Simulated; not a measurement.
# I2H2O2, r2SCAN: a self-consistent calculation at fixed positions

Program: an electronic-structure code (development build), plane waves with its own PAW datasets. The cell is a known structure type with other elements put in, at an estimated volume, with no exact symmetry. It was generated, and needn't be a real material.

## Input

Lengths are in Å, energies in eV and positions fractional. Keys for the starting density, mixing and convergence are left out.

```yaml
crystal:
  lattice:
    - [3.67605913, 0.00910463, 0.03107203]
    - [0.00910463, 3.65803935, -0.03940064]
    - [0.0713011, -0.09041235, 8.42071363]
  atoms:
    - { symbol: I, position: [0.212097, 0.206374, 0.63554] }
    - { symbol: I, position: [0.757192, 0.725123, 0.33373] }
    - { symbol: H, position: [0.259718, 0.287132, 0.237278] }
    - { symbol: H, position: [0.796109, 0.735236, 0.782907] }
    - { symbol: O, position: [0.792333, 0.267787, 0.973087] }
    - { symbol: O, position: [0.283295, 0.733027, 0.007696] }
kpoints:
  mp_grid: { grid: [5, 5, 2], shift: [0.0, 0.0, 0.0] }
magnetization:
  spin_polarized: false
scf:
  occupations: { method: methfessel_paxton, width: 0.0257 }
  lower_state_search: "off"
hamiltonian:
  pseudopotentials: { kind: paw }
  xc: r2scan
basis:
  ecutwfc: 500
```

## Result

- Free energy: -16208.5361 eV per cell, -2701.4227 eV per atom (its zero depends on the PAW datasets)
- Energy extrapolated to zero smearing: -16208.5360 eV per cell
- Valence electrons: 48
- k-points at the start of the run: 26
- Spin: not polarised

Electrons near each atom are the smooth valence density's integral over a sphere (radii in Å: I 1.40, H 0.66, O 0.95). The spheres may overlap, only waves up to 11 Å⁻¹ are summed, and the values aren't ionic charges.

| Atom | Electrons |
|---|---|
| I 1 | 14.86 |
| I 2 | 14.84 |
| H 3 | 0.38 |
| H 4 | 0.34 |
| O 5 | 5.10 |
| O 6 | 5.10 |

Long-wave Fourier components of the smooth valence density, as its integral over the cell times exp(-iG·r), in electrons:

| h k l | d, Å | Re | Im |
|---|---|---|---|
| 0 0 1 | 8.418 | -6.35 | -1.09 |
| 0 0 2 | 4.209 | 0.74 | -0.19 |
| 1 0 0 | 3.676 | 3.70 | 0.17 |
| 0 1 0 | 3.657 | 0.08 | 0.24 |
| 1 0 1 | 3.390 | 13.8 | 3.43 |
| 0 1 -1 | 3.381 | -19.4 | -2.12 |
| 1 0 -1 | 3.348 | -17.1 | -0.52 |
| 0 1 1 | 3.328 | 15.0 | 5.36 |
| 0 0 3 | 2.806 | 24.4 | 6.63 |
| 1 0 2 | 2.792 | -19.5 | -4.99 |
| 0 1 -2 | 2.791 | 15.2 | 0.80 |
| 1 0 -2 | 2.746 | 18.4 | -2.19 |
| 0 1 2 | 2.732 | -15.5 | -6.93 |
| 1 1 0 | 2.599 | -9.73 | -6.84 |

This state isn't known to be the ground state.
